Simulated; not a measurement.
# YPd4Ti2, a composed functional: a self-consistent calculation at fixed positions

Program: an electronic-structure code (development build), plane waves with its own PAW datasets. The cell is a known structure type with other elements put in, at an estimated volume. It was generated, and needn't be a real material.

## Input

Lengths are in Å, energies in eV and positions fractional. Keys for the starting density, mixing and convergence are left out.

```yaml
crystal:
  lattice:
    - [-3.186489, 3.186489, 2.603502]
    - [3.186489, -3.186489, 2.603502]
    - [3.186489, 3.186489, -2.603502]
  atoms:
    - { symbol: "Y", position: [0.0, 0.0, 0.0] }
    - { symbol: Pd, position: [0.303, 0.303, 0.606] }
    - { symbol: Pd, position: [0.303, 0.697, 0.0] }
    - { symbol: Pd, position: [0.697, 0.697, 0.394] }
    - { symbol: Pd, position: [0.697, 0.303, 0.0] }
    - { symbol: Ti, position: [0.75, 0.25, 0.5] }
    - { symbol: Ti, position: [0.25, 0.75, 0.5] }
kpoints:
  mp_grid: { grid: [5, 5, 4], shift: [0.0, 0.0, 0.0] }
magnetization:
  spin_polarized: false
scf:
  occupations: { method: fermi_dirac }
  lower_state_search: "off"
hamiltonian:
  pseudopotentials: { kind: paw }
  xc:
    exchange: { pbe: { weight: 1.0, kappa: 0.986, mu: 0.2676 } }
    correlation: pbe
basis:
  ecutwfc: 420
```

## Result

- Free energy: -36964.4026 eV per cell, -5280.6289 eV per atom (its zero depends on the PAW datasets)
- Energy extrapolated to zero smearing: -36964.3057 eV per cell
- Valence electrons: 107
- k-points at the start of the run: 33
- Spin: not polarised

Electrons near each atom are the smooth valence density's integral over a sphere (radii in Å: Y 1.40, Pd 1.40, Ti 1.40). The spheres may overlap, only waves up to 11 Å⁻¹ are summed, and the values aren't ionic charges.

| Atom | Electrons |
|---|---|
| Y 1 | 9.09 |
| Pd 2 | 17.73 |
| Pd 3 | 17.73 |
| Pd 4 | 17.73 |
| Pd 5 | 17.73 |
| Ti 6 | 11.29 |
| Ti 7 | 11.29 |

Long-wave Fourier components of the smooth valence density, as its integral over the cell times exp(-iG·r), in electrons:

| h k l | d, Å | Re | Im |
|---|---|---|---|
| 1 -1 0 | 4.506 | -4.92 | 0.00 |
| 0 0 1 | 4.506 | -4.91 | 0.00 |
| 0 1 0 | 4.032 | -11.3 | 0.00 |
| 0 1 -1 | 4.032 | -11.3 | 0.00 |
| 1 0 0 | 4.032 | -11.3 | 0.00 |
| 1 0 -1 | 4.032 | -11.3 | 0.00 |
| 1 -1 -1 | 3.187 | -17.4 | 0.00 |
| 1 -1 1 | 3.187 | -17.4 | 0.00 |
| 1 1 -1 | 2.603 | 32.7 | 0.00 |
| 1 -2 0 | 2.500 | 14.2 | 0.00 |
| 2 -1 -1 | 2.500 | 14.2 | 0.00 |
| 0 1 1 | 2.500 | 14.2 | 0.00 |
| 1 0 -2 | 2.500 | 14.2 | 0.00 |
| 1 -2 1 | 2.500 | 14.2 | 0.00 |

This state isn't known to be the ground state.
